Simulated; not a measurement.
# Se2Ge2Cs2, PBE: a self-consistent calculation at fixed positions

Program: an electronic-structure code (development build), plane waves with its own PAW datasets. The cell is a known structure type with other elements put in, then strained and with its atoms displaced. It was generated, and needn't be a real material.

## Input

Lengths are in Å, energies in eV and positions fractional. Keys for the starting density, mixing and convergence are left out.

```yaml
crystal:
  lattice:
    - [4.235369, 0.010873, 0.027128]
    - [0.010873, 4.264315, -0.009265]
    - [0.060284, -0.020588, 9.402052]
  atoms:
    - { symbol: Se, position: [0.996423, 0.499081, 0.616415] }
    - { symbol: Se, position: [0.497645, 0.995258, 0.382989] }
    - { symbol: Ge, position: [0.98762, 0.998683, 0.008358] }
    - { symbol: Ge, position: [0.49858, 0.567321, 0.010113] }
    - { symbol: Cs, position: [0.042188, 0.540552, 0.272554] }
    - { symbol: Cs, position: [0.504486, 0.000382, 0.731901] }
kpoints:
  mp_grid: { grid: [4, 4, 2], shift: [0.5, 0.5, 0.5] }
magnetization:
  spin_polarized: false
scf:
  occupations: { method: fermi_dirac }
  lower_state_search: "off"
hamiltonian:
  pseudopotentials: { kind: paw }
  xc: pbe
basis:
  ecutwfc: 420
```

## Result

- Free energy: -30866.8931 eV per cell, -5144.4822 eV per atom (its zero depends on the PAW datasets)
- Energy extrapolated to zero smearing: -30866.8038 eV per cell
- Valence electrons: 78
- k-points at the start of the run: 16
- Spin: not polarised

Electrons near each atom are the smooth valence density's integral over a sphere (radii in Å: Se 1.40, Ge 1.40, Cs 1.40). The spheres may overlap, only waves up to 11 Å⁻¹ are summed, and the values aren't ionic charges.

| Atom | Electrons |
|---|---|
| Se 1 | 14.88 |
| Se 2 | 14.88 |
| Ge 3 | 12.59 |
| Ge 4 | 12.60 |
| Cs 5 | 6.79 |
| Cs 6 | 6.76 |

Long-wave Fourier components of the smooth valence density, as its integral over the cell times exp(-iG·r), in electrons:

| h k l | d, Å | Re | Im |
|---|---|---|---|
| 0 0 1 | 9.401 | 1.72 | -1.56 |
| 0 0 2 | 4.701 | 15.4 | -2.42 |
| 0 1 0 | 4.264 | 1.14 | 6.30 |
| 1 0 0 | 4.235 | -0.20 | -0.29 |
| 0 1 -1 | 3.890 | -0.60 | 12.2 |
| 1 0 1 | 3.880 | -1.72 | 9.01 |
| 0 1 1 | 3.877 | 2.82 | -3.83 |
| 1 0 -1 | 3.843 | 1.38 | -7.42 |
| 1 0 2 | 3.167 | 0.98 | -19.2 |
| 0 1 -2 | 3.165 | 0.76 | -17.5 |
| 0 1 2 | 3.151 | 0.55 | 24.2 |
| 0 0 3 | 3.134 | 35.1 | -3.46 |
| 1 0 -2 | 3.127 | -0.50 | 21.8 |
| 1 1 0 | 3.013 | -9.19 | -2.25 |

This state isn't known to be the ground state.
